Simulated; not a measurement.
# SnPd, revPBE: a self-consistent calculation at fixed positions

Program: an electronic-structure code (development build), plane waves with its own PAW datasets. The cell is a known structure type with other elements put in, then strained and with its atoms displaced. It was generated, and needn't be a real material.

## Input

Lengths are in Å, energies in eV and positions fractional. Keys for the starting density, mixing and convergence are left out.

```yaml
crystal:
  lattice:
    - [3.385382, -0.046773, 0.090142]
    - [-0.046773, 3.381704, -0.07139]
    - [0.090142, -0.07139, 3.37195]
  atoms:
    - { symbol: Sn, position: [0.99172, 0.957191, 0.043777] }
    - { symbol: Pd, position: [0.420925, 0.526992, 0.504987] }
kpoints:
  mp_grid: { grid: [5, 5, 5], shift: [0.0, 0.5, 0.0] }
magnetization:
  spin_polarized: false
scf:
  occupations: { method: methfessel_paxton, width: 0.0252 }
  lower_state_search: "off"
hamiltonian:
  pseudopotentials: { kind: paw }
  xc: revpbe
basis:
  ecutwfc: 420
```

## Result

- Free energy: -13009.2334 eV per cell, -6504.6167 eV per atom (its zero depends on the PAW datasets)
- Energy extrapolated to zero smearing: -13009.2334 eV per cell
- Valence electrons: 32
- k-points at the start of the run: 63
- Spin: not polarised

Electrons near each atom are the smooth valence density's integral over a sphere (radii in Å: Sn 1.40, Pd 1.40). The spheres may overlap, only waves up to 11 Å⁻¹ are summed, and the values aren't ionic charges.

| Atom | Electrons |
|---|---|
| Sn 1 | 12.26 |
| Pd 2 | 17.31 |

Long-wave Fourier components of the smooth valence density, as its integral over the cell times exp(-iG·r), in electrons:

| h k l | d, Å | Re | Im |
|---|---|---|---|
| 1 0 0 | 3.381 | -2.25 | -5.62 |
| 0 1 0 | 3.379 | -3.90 | 4.54 |
| 0 0 1 | 3.366 | -4.11 | -2.03 |
| 1 0 1 | 2.451 | 15.1 | 2.88 |
| 0 1 -1 | 2.435 | 15.1 | 2.08 |
| 1 -1 0 | 2.421 | 13.9 | 4.50 |
| 1 1 0 | 2.359 | 14.8 | 4.98 |
| 0 1 1 | 2.337 | 15.3 | -1.87 |
| 1 0 -1 | 2.325 | 13.8 | 6.60 |
| 1 -1 1 | 2.031 | -1.36 | -7.02 |
| 1 1 1 | 1.939 | -1.74 | -1.82 |
| 1 1 -1 | 1.925 | -2.42 | 0.33 |
| 1 -1 -1 | 1.906 | -0.39 | -4.12 |
| 2 0 0 | 1.690 | 7.07 | 5.07 |

This state isn't known to be the ground state.
